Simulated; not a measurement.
# Au4Sb7Re, PBE: a self-consistent calculation at fixed positions

Program: an electronic-structure code (development build), plane waves with its own PAW datasets. The cell is a crystal's, with a point defect. It was generated, and needn't be a real material.

## Input

Lengths are in Å, energies in eV and positions fractional. Keys for the starting density, mixing and convergence are left out.

```yaml
crystal:
  lattice:
    - [6.769932, -0.002509, 0.024598]
    - [-0.002509, 6.698165, -0.044971]
    - [0.024598, -0.044971, 6.71404]
  atoms:
    - { symbol: Au, position: [0.014544, 0.019975, 0.004837] }
    - { symbol: Au, position: [0.50933, 0.016756, 0.503277] }
    - { symbol: Au, position: [0.503649, 0.503754, 0.99843] }
    - { symbol: Au, position: [0.000344, 0.502402, 0.503459] }
    - { symbol: Sb, position: [0.383988, 0.3915, 0.39039] }
    - { symbol: Sb, position: [0.110272, 0.626485, 0.880945] }
    - { symbol: Sb, position: [0.885498, 0.104212, 0.619086] }
    - { symbol: Sb, position: [0.633195, 0.882029, 0.114776] }
    - { symbol: Re, position: [0.612404, 0.617221, 0.628563] }
    - { symbol: Sb, position: [0.89577, 0.373261, 0.11761] }
    - { symbol: Sb, position: [0.121781, 0.892972, 0.397566] }
    - { symbol: Sb, position: [0.36292, 0.108817, 0.880023] }
kpoints:
  mp_grid: { grid: [3, 3, 3], shift: [0.5, 0.0, 0.5] }
magnetization:
  spin_polarized: false
scf:
  occupations: { method: fermi_dirac }
  lower_state_search: "off"
hamiltonian:
  pseudopotentials: { kind: paw }
  xc: pbe
basis:
  ecutwfc: 420
```

## Result

- Free energy: -108852.5752 eV per cell, -9071.0479 eV per atom (its zero depends on the PAW datasets)
- Energy extrapolated to zero smearing: -108852.4206 eV per cell
- Valence electrons: 196
- k-points at the start of the run: 14
- Spin: not polarised

Electrons near each atom are the smooth valence density's integral over a sphere (radii in Å: Au 1.40, Sb 1.40, Re 1.40). The spheres may overlap, only waves up to 11 Å⁻¹ are summed, and the values aren't ionic charges.

| Atom | Electrons |
|---|---|
| Au 1 | 18.04 |
| Au 2 | 17.91 |
| Au 3 | 17.87 |
| Au 4 | 17.89 |
| Sb 5 | 13.10 |
| Sb 6 | 13.06 |
| Sb 7 | 13.15 |
| Sb 8 | 13.02 |
| Re 9 | 13.24 |
| Sb 10 | 13.11 |
| Sb 11 | 13.12 |
| Sb 12 | 13.10 |

Long-wave Fourier components of the smooth valence density, as its integral over the cell times exp(-iG·r), in electrons:

| h k l | d, Å | Re | Im |
|---|---|---|---|
| 1 0 0 | 6.770 | 2.66 | -1.51 |
| 0 0 1 | 6.713 | -0.61 | 2.93 |
| 0 1 0 | 6.698 | 1.99 | -2.04 |
| 1 0 1 | 4.784 | 2.72 | -1.03 |
| 0 1 -1 | 4.774 | 1.93 | -0.19 |
| 1 -1 0 | 4.763 | 3.63 | 0.86 |
| 1 1 0 | 4.760 | 1.05 | -2.35 |
| 1 0 -1 | 4.750 | 0.37 | 0.24 |
| 0 1 1 | 4.710 | -2.27 | 0.29 |
| 1 -1 1 | 3.912 | 25.4 | 2.06 |
| 1 1 -1 | 3.891 | 19.7 | -7.61 |
| 1 1 1 | 3.875 | 20.5 | -7.63 |
| 1 -1 -1 | 3.858 | 19.8 | 2.06 |
| 2 0 0 | 3.385 | 57.3 | -4.22 |

This state isn't known to be the ground state.
